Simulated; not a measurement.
# C6I6, a composed functional: a self-consistent calculation at fixed positions

Program: an electronic-structure code (development build), plane waves with its own PAW datasets. The system is an isolated atom, molecule or cluster in a periodic box.

## Input

Lengths are in Å, energies in eV and positions fractional. Keys for the starting density, mixing and convergence are left out.

```yaml
crystal:
  lattice:
    - [17.221221, 0.0, 0.0]
    - [0.0, 16.534305, 0.0]
    - [0.0, 0.0, 14.914538]
  atoms:
    - { symbol: C, position: [0.492714414, 0.568393501, 0.55596859] }
    - { symbol: C, position: [0.562739214, 0.555769528, 0.523045021] }
    - { symbol: C, position: [0.576034224, 0.476836382, 0.47361611] }
    - { symbol: C, position: [0.510531093, 0.435659807, 0.442521475] }
    - { symbol: C, position: [0.437836257, 0.451617359, 0.479559609] }
    - { symbol: C, position: [0.430660783, 0.52039002, 0.541809964] }
    - { symbol: I, position: [0.477578837, 0.676509467, 0.641377343] }
    - { symbol: I, position: [0.660340074, 0.635328829, 0.559122095] }
    - { symbol: I, position: [0.689412771, 0.459181649, 0.416216954] }
    - { symbol: I, position: [0.53451471, 0.323490533, 0.358622657] }
    - { symbol: I, position: [0.34197035, 0.37351308, 0.447467501] }
    - { symbol: I, position: [0.310587229, 0.547722919, 0.589888142] }
kpoints:
  mp_grid: { grid: [1, 1, 1], shift: [0.0, 0.0, 0.0] }
magnetization:
  spin_polarized: false
scf:
  occupations: { method: fixed }
  lower_state_search: "off"
hamiltonian:
  pseudopotentials: { kind: paw }
  xc: { exchange: { b88: 0.61, pbe: 0.39 }, correlation: lda }
basis:
  ecutwfc: 420
```

## Result

- Free energy: -47056.3786 eV per cell, -3921.3649 eV per atom (its zero depends on the PAW datasets)
- Valence electrons: 126
- k-points at the start of the run: 1
- Spin: not polarised

Electrons near each atom are the smooth valence density's integral over a sphere (radii in Å: C 1.06, I 1.40). The spheres may overlap, only waves up to 11 Å⁻¹ are summed, and the values aren't ionic charges.

| Atom | Electrons |
|---|---|
| C 1 | 4.68 |
| C 2 | 4.40 |
| C 3 | 4.27 |
| C 4 | 4.40 |
| C 5 | 4.33 |
| C 6 | 4.38 |
| I 7 | 15.09 |
| I 8 | 15.08 |
| I 9 | 15.11 |
| I 10 | 15.05 |
| I 11 | 15.10 |
| I 12 | 15.06 |

Long-wave Fourier components of the smooth valence density, as its integral over the cell times exp(-iG·r), in electrons:

| h k l | d, Å | Re | Im |
|---|---|---|---|
| 1 0 0 | 17.221 | -85.4 | 1.61 |
| 0 1 0 | 16.534 | -91.8 | 1.52 |
| 0 0 1 | 14.915 | -103 | 1.59 |
| 1 1 0 | 11.927 | 51.7 | -1.29 |
| 1 -1 0 | 11.927 | 65.5 | 0.38 |
| 1 0 1 | 11.274 | 79.1 | -2.26 |
| 1 0 -1 | 11.274 | 56.7 | -0.25 |
| 0 1 1 | 11.075 | 40.6 | -2.06 |
| 0 1 -1 | 11.075 | 115 | -0.09 |
| 1 1 1 | 9.315 | -21.9 | 0.65 |
| 1 1 -1 | 9.315 | -58.8 | 1.34 |
| 1 -1 1 | 9.315 | -97.7 | 1.46 |
| 1 -1 -1 | 9.315 | -17.2 | -1.71 |
| 2 0 0 | 8.611 | 10.6 | -2.38 |

This state isn't known to be the ground state.
